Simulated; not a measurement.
# Pt4La2, PBE: a self-consistent calculation at fixed positions

Program: an electronic-structure code (development build), plane waves with its own PAW datasets. The cell is a known structure type with other elements put in, then strained and with its atoms displaced. It was generated, and needn't be a real material.

## Input

Lengths are in Å, energies in eV and positions fractional. Keys for the starting density, mixing and convergence are left out.

```yaml
crystal:
  lattice:
    - [-0.00283, 4.059529, 4.023386]
    - [4.03112, 0.001302, 4.019255]
    - [4.027677, 4.051954, 0.004746]
  atoms:
    - { symbol: Pt, position: [0.607847, 0.625039, 0.640016] }
    - { symbol: Pt, position: [0.143232, 0.634981, 0.620124] }
    - { symbol: Pt, position: [0.634681, 0.609947, 0.124368] }
    - { symbol: Pt, position: [0.653598, 0.079744, 0.60893] }
    - { symbol: La, position: [0.011953, 0.001902, 0.005056] }
    - { symbol: La, position: [0.245474, 0.262693, 0.235861] }
kpoints:
  mp_grid: { grid: [4, 4, 4], shift: [0.5, 0.0, 0.0] }
magnetization:
  spin_polarized: false
scf:
  occupations: { method: gaussian, width: 0.0612 }
  lower_state_search: "off"
hamiltonian:
  pseudopotentials: { kind: paw }
  xc: pbe
basis:
  ecutwfc: 420
```

## Result

- Free energy: -62598.0071 eV per cell, -10433.0012 eV per atom (its zero depends on the PAW datasets)
- Energy extrapolated to zero smearing: -62598.0034 eV per cell
- Valence electrons: 94
- k-points at the start of the run: 32
- Spin: not polarised

Electrons near each atom are the smooth valence density's integral over a sphere (radii in Å: Pt 1.40, La 1.40). The spheres may overlap, only waves up to 11 Å⁻¹ are summed, and the values aren't ionic charges.

| Atom | Electrons |
|---|---|
| Pt 1 | 16.93 |
| Pt 2 | 16.92 |
| Pt 3 | 16.90 |
| Pt 4 | 16.94 |
| La 5 | 8.21 |
| La 6 | 8.20 |

Long-wave Fourier components of the smooth valence density, as its integral over the cell times exp(-iG·r), in electrons:

| h k l | d, Å | Re | Im |
|---|---|---|---|
| 1 0 0 | 4.665 | -13.1 | 13.1 |
| 1 1 1 | 4.660 | -12.7 | -15.0 |
| 0 1 0 | 4.658 | -12.0 | 16.4 |
| 0 0 1 | 4.653 | -13.2 | 13.0 |
| 1 0 1 | 4.055 | 1.06 | -1.38 |
| 0 1 1 | 4.031 | -8.14 | -1.31 |
| 1 1 0 | 4.019 | 2.90 | -0.40 |
| 1 -1 0 | 2.861 | 8.07 | 4.85 |
| 2 1 1 | 2.858 | 7.50 | 0.99 |
| 1 1 2 | 2.857 | 6.55 | 2.26 |
| 0 1 -1 | 2.851 | 7.18 | -3.32 |
| 1 2 1 | 2.846 | 7.95 | -6.41 |
| 1 0 -1 | 2.846 | 6.62 | 1.01 |
| 2 0 1 | 2.444 | 15.4 | 12.7 |

This state isn't known to be the ground state.
